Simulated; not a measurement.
# Hf4Si4Te3Se, PBE: a self-consistent calculation at fixed positions

Program: an electronic-structure code (development build), plane waves with its own PAW datasets. The cell is a crystal's, with a point defect. It was generated, and needn't be a real material.

## Input

Lengths are in Å, energies in eV and positions fractional. Keys for the starting density, mixing and convergence are left out.

```yaml
crystal:
  lattice:
    - [7.560004, 0.11904, -0.097108]
    - [0.05952, 3.612231, 0.046275]
    - [3.651274, 0.182204, 10.098645]
  atoms:
    - { symbol: Hf, position: [0.418662, 0.431625, 0.216545] }
    - { symbol: Hf, position: [0.899993, 0.51662, 0.212297] }
    - { symbol: Hf, position: [0.366745, 0.034468, 0.784192] }
    - { symbol: Hf, position: [0.850415, 0.977881, 0.777359] }
    - { symbol: Si, position: [0.004762, 0.008475, 0.007409] }
    - { symbol: Si, position: [0.484157, 0.007206, 0.015829] }
    - { symbol: Si, position: [0.260447, 0.487768, 0.012921] }
    - { symbol: Si, position: [0.726601, 0.49513, 0.999584] }
    - { symbol: Te, position: [0.184602, 0.493858, 0.636503] }
    - { symbol: Te, position: [0.688398, 0.502835, 0.639775] }
    - { symbol: Se, position: [0.098563, 0.069275, 0.34358] }
    - { symbol: Te, position: [0.558713, 0.97428, 0.348732] }
kpoints:
  mp_grid: { grid: [3, 5, 2], shift: [0.0, 0.5, 0.5] }
magnetization:
  spin_polarized: false
scf:
  occupations: { method: fermi_dirac }
  lower_state_search: "off"
hamiltonian:
  pseudopotentials: { kind: paw }
  xc: pbe
basis:
  ecutwfc: 420
```

## Result

- Free energy: -91844.5996 eV per cell, -7653.7166 eV per atom (its zero depends on the PAW datasets)
- Energy extrapolated to zero smearing: -91844.5481 eV per cell
- Valence electrons: 184
- k-points at the start of the run: 15
- Spin: not polarised

Electrons near each atom are the smooth valence density's integral over a sphere (radii in Å: Hf 1.40, Si 1.40, Te 1.40, Se 1.40). The spheres may overlap, only waves up to 11 Å⁻¹ are summed, and the values aren't ionic charges.

| Atom | Electrons |
|---|---|
| Hf 1 | 24.15 |
| Hf 2 | 23.82 |
| Hf 3 | 23.82 |
| Hf 4 | 23.85 |
| Si 5 | 3.31 |
| Si 6 | 3.60 |
| Si 7 | 3.46 |
| Si 8 | 3.40 |
| Te 9 | 14.17 |
| Te 10 | 14.24 |
| Se 11 | 14.98 |
| Te 12 | 14.31 |

Long-wave Fourier components of the smooth valence density, as its integral over the cell times exp(-iG·r), in electrons:

| h k l | d, Å | Re | Im |
|---|---|---|---|
| 0 0 1 | 10.142 | -1.94 | -2.54 |
| 1 0 0 | 7.141 | -5.06 | 0.13 |
| 1 0 1 | 7.020 | -3.69 | 2.90 |
| 1 0 -1 | 5.105 | 2.09 | 1.15 |
| 0 0 2 | 5.071 | -84.1 | -4.20 |
| 1 0 2 | 4.974 | 7.03 | -5.87 |
| 2 0 1 | 3.777 | -1.34 | -9.61 |
| 1 0 -2 | 3.614 | -2.67 | 0.04 |
| 0 1 0 | 3.610 | 1.16 | -11.5 |
| 2 0 0 | 3.571 | 5.10 | 37.7 |
| 1 0 3 | 3.536 | 2.67 | -3.65 |
| 2 0 2 | 3.510 | -5.43 | -39.9 |
| 0 1 1 | 3.429 | -6.37 | 37.5 |
| 0 0 3 | 3.381 | 0.79 | 2.41 |

This state isn't known to be the ground state.
